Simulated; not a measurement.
# Ga4ZrZn, a composed functional: a self-consistent calculation at fixed positions

Program: an electronic-structure code (development build), plane waves with its own PAW datasets. The cell is a known structure type with other elements put in, then strained and with its atoms displaced. It was generated, and needn't be a real material.

## Input

Lengths are in Å, energies in eV and positions fractional. Keys for the starting density, mixing and convergence are left out.

```yaml
crystal:
  lattice:
    - [0.072748, 3.760724, 3.728379]
    - [3.797148, 0.020649, 3.780478]
    - [3.723301, 3.738976, 0.094496]
  atoms:
    - { symbol: Ga, position: [0.639908, 0.626825, 0.611595] }
    - { symbol: Ga, position: [0.098326, 0.621308, 0.667938] }
    - { symbol: Ga, position: [0.573873, 0.60823, 0.139721] }
    - { symbol: Ga, position: [0.672583, 0.051938, 0.650861] }
    - { symbol: Zr, position: [0.077774, 0.943017, 0.975864] }
    - { symbol: Zn, position: [0.286656, 0.289951, 0.196031] }
kpoints:
  mp_grid: { grid: [3, 3, 3], shift: [0, 0, 0] }
magnetization:
  spin_polarized: false
scf:
  occupations: { method: fermi_dirac }
hamiltonian:
  pseudopotentials: { kind: paw }
  xc:
    exchange: hjs_pbesol
    correlation: pbesol
    exx: { coeff: 0.161, omega: 0.256 }
basis:
  ecutwfc: 420
```

## Result

The hybrid ran on the mesh above. Its free energy and density were then corrected to a 4×4×4 mesh, by adding the change that a PBEsol run showed between the two meshes.

- Free energy: -22430.3690 eV per cell, -3738.3948 eV per atom (its zero depends on the PAW datasets)
- Valence electrons: 76
- k-points at the start of the run: 14
- Spin: not polarised

Electrons near each atom are the smooth valence density's integral over a sphere (radii in Å: Ga 1.40, Zr 1.40, Zn 1.40). The spheres may overlap, only waves up to 11 Å⁻¹ are summed, and the values aren't ionic charges.

| Atom | Electrons |
|---|---|
| Ga 1 | 12.26 |
| Ga 2 | 12.35 |
| Ga 3 | 12.34 |
| Ga 4 | 12.33 |
| Zr 5 | 10.03 |
| Zn 6 | 11.15 |

Long-wave Fourier components of the smooth valence density, as its integral over the cell times exp(-iG·r), in electrons:

| h k l | d, Å | Re | Im |
|---|---|---|---|
| 1 1 1 | 4.372 | -2.98 | -6.74 |
| 0 1 0 | 4.340 | -8.14 | 11.7 |
| 1 0 0 | 4.259 | -7.67 | 2.68 |
| 0 0 1 | 4.226 | -1.45 | 8.48 |
| 1 0 1 | 3.739 | -8.29 | -2.79 |
| 0 1 1 | 3.722 | -7.79 | 2.72 |
| 1 1 0 | 3.705 | -1.44 | 4.05 |
| 1 2 1 | 2.679 | 12.0 | -1.49 |
| 2 1 1 | 2.647 | 9.59 | -2.26 |
| 1 -1 0 | 2.639 | 13.1 | 2.22 |
| 1 1 2 | 2.637 | 12.2 | -4.46 |
| 0 1 -1 | 2.617 | 12.6 | -8.27 |
| 1 0 -1 | 2.575 | 11.6 | -16.5 |
| 1 2 2 | 2.271 | 18.9 | -10.2 |

This state isn't known to be the ground state.
